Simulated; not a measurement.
# CrAl17N18, LDA: a self-consistent calculation at fixed positions

Program: an electronic-structure code (development build), plane waves with its own PAW datasets. The cell is a crystal's, with a point defect. It was generated, and needn't be a real material.

## Input

Lengths are in Å, energies in eV and positions fractional. Keys for the starting density, mixing and convergence are left out.

```yaml
crystal:
  lattice:
    - [9.41093767, 0.0, 0.0]
    - [-4.70546883, 8.15011109, 0.0]
    - [0.0, 0.0, 5.06622144]
  atoms:
    - { symbol: Cr, position: [0.111111111, 0.888888889, 0.0], spin: 3.0 }
    - { symbol: Al, position: [0.111111111, 0.222222222, 0.0] }
    - { symbol: Al, position: [0.111111111, 0.555555556, 0.0] }
    - { symbol: Al, position: [0.444444444, 0.888888889, 0.0] }
    - { symbol: Al, position: [0.444444444, 0.222222222, 0.0] }
    - { symbol: Al, position: [0.444444444, 0.555555556, 0.0] }
    - { symbol: Al, position: [0.777777778, 0.888888889, 0.0] }
    - { symbol: Al, position: [0.777777778, 0.222222222, 0.0] }
    - { symbol: Al, position: [0.777777778, 0.555555556, 0.0] }
    - { symbol: Al, position: [0.222222222, 0.777777778, 0.5] }
    - { symbol: Al, position: [0.222222222, 0.111111111, 0.5] }
    - { symbol: Al, position: [0.222222222, 0.444444444, 0.5] }
    - { symbol: Al, position: [0.555555556, 0.777777778, 0.5] }
    - { symbol: Al, position: [0.555555556, 0.111111111, 0.5] }
    - { symbol: Al, position: [0.555555556, 0.444444444, 0.5] }
    - { symbol: Al, position: [0.888888889, 0.777777778, 0.5] }
    - { symbol: Al, position: [0.888888889, 0.111111111, 0.5] }
    - { symbol: Al, position: [0.888888889, 0.444444444, 0.5] }
    - { symbol: "N", position: [0.111111111, 0.888888889, 0.379] }
    - { symbol: "N", position: [0.111111111, 0.222222222, 0.379] }
    - { symbol: "N", position: [0.111111111, 0.555555556, 0.379] }
    - { symbol: "N", position: [0.444444444, 0.888888889, 0.379] }
    - { symbol: "N", position: [0.444444444, 0.222222222, 0.379] }
    - { symbol: "N", position: [0.444444444, 0.555555556, 0.379] }
    - { symbol: "N", position: [0.777777778, 0.888888889, 0.379] }
    - { symbol: "N", position: [0.777777778, 0.222222222, 0.379] }
    - { symbol: "N", position: [0.777777778, 0.555555556, 0.379] }
    - { symbol: "N", position: [0.222222222, 0.777777778, 0.879] }
    - { symbol: "N", position: [0.222222222, 0.111111111, 0.879] }
    - { symbol: "N", position: [0.222222222, 0.444444444, 0.879] }
    - { symbol: "N", position: [0.555555556, 0.777777778, 0.879] }
    - { symbol: "N", position: [0.555555556, 0.111111111, 0.879] }
    - { symbol: "N", position: [0.555555556, 0.444444444, 0.879] }
    - { symbol: "N", position: [0.888888889, 0.777777778, 0.879] }
    - { symbol: "N", position: [0.888888889, 0.111111111, 0.879] }
    - { symbol: "N", position: [0.888888889, 0.444444444, 0.879] }
kpoints:
  mp_grid: { grid: [3, 3, 4], shift: [0.0, 0.0, 0.5] }
magnetization:
  spin_polarized: true
scf:
  occupations: { method: fermi_dirac }
hamiltonian:
  pseudopotentials: { kind: paw }
  xc: lda
basis:
  ecutwfc: 420
```

## Result

- Free energy: -18822.9371 eV per cell, -522.8594 eV per atom (its zero depends on the PAW datasets)
- Energy extrapolated to zero smearing: -18822.8644 eV per cell
- Valence electrons: 155
- k-points at the start of the run: 8
- Spin: collinear
- Total spin moment of the cell: about 3.0 μB

Electrons near each atom are the smooth valence density's integral over a sphere (radii in Å: Cr 1.40, Al 1.40, N 1.02). The spheres may overlap, only waves up to 11 Å⁻¹ are summed, and the values aren't ionic charges. The spin moments are the program's own, from other spheres that don't overlap.

| Atom | Electrons | Spin moment, μB |
|---|---|---|
| Cr 1 | 14.31 | 2.08 |
| Al 2 | 3.29 | 0.00 |
| Al 3 | 3.29 | 0.00 |
| Al 4 | 3.29 | 0.00 |
| Al 5 | 3.29 | 0.00 |
| Al 6 | 3.29 | 0.00 |
| Al 7 | 3.29 | 0.00 |
| Al 8 | 3.29 | 0.00 |
| Al 9 | 3.29 | 0.00 |
| Al 10 | 3.29 | 0.01 |
| Al 11 | 3.29 | 0.01 |
| Al 12 | 3.29 | 0.00 |
| Al 13 | 3.29 | 0.00 |
| Al 14 | 3.29 | 0.00 |
| Al 15 | 3.29 | 0.00 |
| Al 16 | 3.29 | 0.01 |
| Al 17 | 3.29 | 0.00 |
| Al 18 | 3.29 | 0.00 |
| N 19 | 5.09 | 0.01 |
| N 20 | 5.11 | 0.00 |
| N 21 | 5.11 | 0.00 |
| N 22 | 5.11 | 0.00 |
| N 23 | 5.11 | 0.00 |
| N 24 | 5.11 | 0.00 |
| N 25 | 5.11 | 0.00 |
| N 26 | 5.11 | 0.00 |
| N 27 | 5.11 | 0.00 |
| N 28 | 5.10 | 0.01 |
| N 29 | 5.10 | 0.01 |
| N 30 | 5.10 | 0.00 |
| N 31 | 5.10 | 0.00 |
| N 32 | 5.11 | 0.00 |
| N 33 | 5.11 | 0.00 |
| N 34 | 5.10 | 0.01 |
| N 35 | 5.11 | 0.00 |
| N 36 | 5.11 | 0.00 |

Long-wave Fourier components of the smooth valence density, as its integral over the cell times exp(-iG·r), in electrons:

| h k l | d, Å | Re | Im |
|---|---|---|---|
| 0 1 0 | 8.150 | 8.19 | 6.86 |
| 1 0 0 | 8.150 | 8.19 | -6.86 |
| 1 -1 0 | 8.150 | 1.85 | -10.5 |
| 0 0 1 | 5.066 | 10.2 | -0.02 |
| 1 -2 0 | 4.705 | -5.04 | -8.73 |
| 2 -1 0 | 4.705 | -5.04 | -8.73 |
| 1 1 0 | 4.705 | 10.1 | 0.00 |
| 0 1 1 | 4.303 | 7.60 | 6.37 |
| 0 1 -1 | 4.303 | 7.59 | 6.37 |
| 1 0 1 | 4.303 | 7.59 | -6.37 |
| 1 0 -1 | 4.303 | 7.60 | -6.37 |
| 1 -1 1 | 4.303 | 1.71 | -9.77 |
| 1 -1 -1 | 4.303 | 1.72 | -9.76 |
| 0 2 0 | 4.075 | 1.73 | 9.63 |

This state isn't known to be the ground state.
